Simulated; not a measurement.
# InNY3, B3LYP5: a self-consistent calculation at fixed positions

Program: an electronic-structure code (development build), plane waves with its own PAW datasets. The cell is a known structure type with other elements put in, then strained and with its atoms displaced. It was generated, and needn't be a real material.

## Input

Lengths are in Å, energies in eV and positions fractional. Keys for the starting density, mixing and convergence are left out.

```yaml
crystal:
  lattice:
    - [4.637259, -0.071787, -0.083651]
    - [-0.071787, 4.535287, 0.017608]
    - [-0.083651, 0.017608, 4.627961]
  atoms:
    - { symbol: In, position: [0.000863, 0.011884, 0.009613] }
    - { symbol: "N", position: [0.504307, 0.520911, 0.523201] }
    - { symbol: "Y", position: [0.501337, 0.466481, 0.010395] }
    - { symbol: "Y", position: [0.95934, 0.479471, 0.480722] }
    - { symbol: "Y", position: [0.500617, 0.013889, 0.507315] }
kpoints:
  mp_grid: { grid: [2, 2, 2], shift: [0, 0, 0] }
magnetization:
  spin_polarized: false
scf:
  occupations: { method: gaussian, width: 0.0651 }
hamiltonian:
  pseudopotentials: { kind: paw }
  xc: b3lyp5
basis:
  ecutwfc: 420
```

## Result

The hybrid ran on the mesh above. Its free energy and density were then corrected to a 4×4×4 mesh, by adding the change that a BLYP run showed between the two meshes.

- Free energy: -17562.9638 eV per cell, -3512.5928 eV per atom (its zero depends on the PAW datasets)
- Valence electrons: 51
- k-points at the start of the run: 8
- Spin: not polarised

Electrons near each atom are the smooth valence density's integral over a sphere (radii in Å: In 1.40, N 1.02, Y 1.40). The spheres may overlap, only waves up to 11 Å⁻¹ are summed, and the values aren't ionic charges.

| Atom | Electrons |
|---|---|
| In 1 | 11.77 |
| N 2 | 5.09 |
| Y 3 | 9.14 |
| Y 4 | 9.20 |
| Y 5 | 9.20 |

Long-wave Fourier components of the smooth valence density, as its integral over the cell times exp(-iG·r), in electrons:

| h k l | d, Å | Re | Im |
|---|---|---|---|
| 1 0 0 | 4.633 | -2.14 | 2.14 |
| 0 0 1 | 4.626 | -1.82 | -1.07 |
| 0 1 0 | 4.534 | -1.61 | -3.46 |
| 1 0 -1 | 3.334 | 6.28 | 0.02 |
| 1 -1 0 | 3.292 | 6.06 | -1.53 |
| 0 1 1 | 3.249 | 5.87 | -0.80 |
| 0 1 -1 | 3.227 | 6.39 | -1.31 |
| 1 0 1 | 3.216 | 6.48 | -3.15 |
| 1 1 0 | 3.191 | 6.35 | -1.73 |
| 1 -1 -1 | 2.722 | 17.6 | 0.02 |
| 1 1 -1 | 2.651 | 16.7 | 2.07 |
| 1 -1 1 | 2.644 | 16.6 | 0.23 |
| 1 1 1 | 2.603 | 16.1 | 2.15 |
| 2 0 0 | 2.317 | 19.2 | 1.47 |

This state isn't known to be the ground state.
